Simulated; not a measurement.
# La3Hg2O7, a composed functional: a self-consistent calculation at fixed positions

Program: an electronic-structure code (development build), plane waves with its own PAW datasets. The cell is a known structure type with other elements put in, at an estimated volume. It was generated, and needn't be a real material.

## Input

Lengths are in Å, energies in eV and positions fractional. Keys for the starting density, mixing and convergence are left out.

```yaml
crystal:
  lattice:
    - [0.0, 3.983865, 0.0]
    - [3.983865, 0.0, 0.0]
    - [1.991933, 1.991933, -10.513295]
  atoms:
    - { symbol: La, position: [0.5, 0.5, 0.0] }
    - { symbol: La, position: [0.31578, 0.31578, 0.36844] }
    - { symbol: La, position: [0.68422, 0.68422, 0.63156] }
    - { symbol: Hg, position: [0.0963, 0.0963, 0.8074] }
    - { symbol: Hg, position: [0.9037, 0.9037, 0.1926] }
    - { symbol: O, position: [0.0, 0.0, 0.0] }
    - { symbol: O, position: [0.1932, 0.1932, 0.6136] }
    - { symbol: O, position: [0.8068, 0.8068, 0.3864] }
    - { symbol: O, position: [0.5949, 0.0949, 0.8102] }
    - { symbol: O, position: [0.0949, 0.5949, 0.8102] }
    - { symbol: O, position: [0.4051, 0.9051, 0.1898] }
    - { symbol: O, position: [0.9051, 0.4051, 0.1898] }
kpoints:
  mp_grid: { grid: [5, 5, 2], shift: [0.0, 0.0, 0.0] }
magnetization:
  spin_polarized: false
scf:
  occupations: { method: fermi_dirac }
  lower_state_search: "off"
hamiltonian:
  pseudopotentials: { kind: paw }
  xc: { exchange: slater, correlation: pbe }
basis:
  ecutwfc: 420
```

## Result

- Free energy: -48725.1244 eV per cell, -4060.4270 eV per atom (its zero depends on the PAW datasets)
- Energy extrapolated to zero smearing: -48725.0762 eV per cell
- Valence electrons: 115
- k-points at the start of the run: 18
- Spin: not polarised

Electrons near each atom are the smooth valence density's integral over a sphere (radii in Å: La 1.40, Hg 1.40, O 0.95). The spheres may overlap, only waves up to 11 Å⁻¹ are summed, and the values aren't ionic charges.

| Atom | Electrons |
|---|---|
| La 1 | 8.05 |
| La 2 | 8.12 |
| La 3 | 8.12 |
| Hg 4 | 19.71 |
| Hg 5 | 19.71 |
| O 6 | 5.64 |
| O 7 | 5.55 |
| O 8 | 5.55 |
| O 9 | 5.69 |
| O 10 | 5.69 |
| O 11 | 5.69 |
| O 12 | 5.69 |

Long-wave Fourier components of the smooth valence density, as its integral over the cell times exp(-iG·r), in electrons:

| h k l | d, Å | Re | Im |
|---|---|---|---|
| 0 0 1 | 10.513 | 15.6 | 0.00 |
| 0 0 2 | 5.257 | -27.9 | 0.00 |
| 0 1 0 | 3.914 | 22.7 | 0.00 |
| 0 1 1 | 3.914 | 22.7 | 0.00 |
| 1 0 0 | 3.914 | 22.7 | 0.00 |
| 1 0 1 | 3.914 | 22.7 | 0.00 |
| 0 0 3 | 3.504 | -19.1 | 0.00 |
| 0 1 2 | 3.463 | -5.87 | 0.00 |
| 0 1 -1 | 3.463 | -5.87 | 0.00 |
| 1 0 2 | 3.463 | -5.87 | 0.00 |
| 1 0 -1 | 3.463 | -5.87 | 0.00 |
| 0 1 3 | 2.892 | -21.4 | 0.00 |
| 0 1 -2 | 2.892 | -21.4 | 0.00 |
| 1 0 3 | 2.892 | -21.4 | 0.00 |

This state isn't known to be the ground state.
